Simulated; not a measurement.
# Fe2B2F6, PBE: a self-consistent calculation at fixed positions

Program: an electronic-structure code (development build), plane waves with its own PAW datasets. The cell is a known structure type with other elements put in, then strained and with its atoms displaced. It was generated, and needn't be a real material.

## Input

Lengths are in Å, energies in eV and positions fractional. Keys for the starting density, mixing and convergence are left out.

```yaml
crystal:
  lattice:
    - [4.995157, -0.023307, -0.021969]
    - [-2.517763, 4.33023, -0.038321]
    - [-0.009478, -2.938483, 5.244957]
  atoms:
    - { symbol: Fe, position: [0.000653, 0.005459, 0.004828] }
    - { symbol: Fe, position: [0.49652, 0.999797, 0.507187] }
    - { symbol: B, position: [0.244105, 0.497538, 0.7537] }
    - { symbol: B, position: [0.751466, 0.505322, 0.246344] }
    - { symbol: F, position: [0.540865, 0.490023, 0.745415] }
    - { symbol: F, position: [0.251373, 0.803244, 0.753484] }
    - { symbol: F, position: [0.958092, 0.209586, 0.756205] }
    - { symbol: F, position: [0.44314, 0.491086, 0.249721] }
    - { symbol: F, position: [0.745261, 0.196906, 0.246478] }
    - { symbol: F, position: [0.03565, 0.787648, 0.244814] }
kpoints:
  mp_grid: { grid: [4, 5, 4], shift: [0.5, 0.5, 0.0] }
magnetization:
  spin_polarized: false
scf:
  occupations: { method: fermi_dirac }
  lower_state_search: "off"
hamiltonian:
  pseudopotentials: { kind: paw }
  xc: pbe
basis:
  ecutwfc: 420
```

## Result

- Free energy: -14111.8416 eV per cell, -1411.1842 eV per atom (its zero depends on the PAW datasets)
- Energy extrapolated to zero smearing: -14111.6476 eV per cell
- Valence electrons: 80
- k-points at the start of the run: 40
- Spin: not polarised

Electrons near each atom are the smooth valence density's integral over a sphere (radii in Å: Fe 1.40, B 1.15, F 0.96). The spheres may overlap, only waves up to 11 Å⁻¹ are summed, and the values aren't ionic charges.

| Atom | Electrons |
|---|---|
| Fe 1 | 15.39 |
| Fe 2 | 15.35 |
| B 3 | 4.03 |
| B 4 | 4.06 |
| F 5 | 6.75 |
| F 6 | 6.74 |
| F 7 | 6.78 |
| F 8 | 6.75 |
| F 9 | 6.73 |
| F 10 | 6.79 |

Long-wave Fourier components of the smooth valence density, as its integral over the cell times exp(-iG·r), in electrons:

| h k l | d, Å | Re | Im |
|---|---|---|---|
| 0 0 1 | 5.211 | 0.67 | 0.20 |
| 0 1 -1 | 4.186 | -0.09 | -0.81 |
| 1 -1 0 | 4.179 | 0.01 | -0.10 |
| 1 0 0 | 4.131 | 0.05 | -0.68 |
| 1 0 -1 | 3.802 | 17.6 | 1.22 |
| 1 -1 1 | 3.801 | 17.6 | -0.41 |
| 0 1 0 | 3.743 | 17.4 | -1.07 |
| 0 1 -2 | 2.931 | 29.0 | 1.60 |
| 1 -1 -1 | 2.899 | 28.2 | 1.67 |
| 1 0 1 | 2.867 | 29.7 | -0.76 |
| 0 0 2 | 2.606 | -9.99 | -1.84 |
| 1 0 -2 | 2.553 | -0.37 | -0.65 |
| 1 -1 2 | 2.542 | -0.74 | 0.31 |
| 0 1 1 | 2.505 | 0.54 | -0.15 |

This state isn't known to be the ground state.
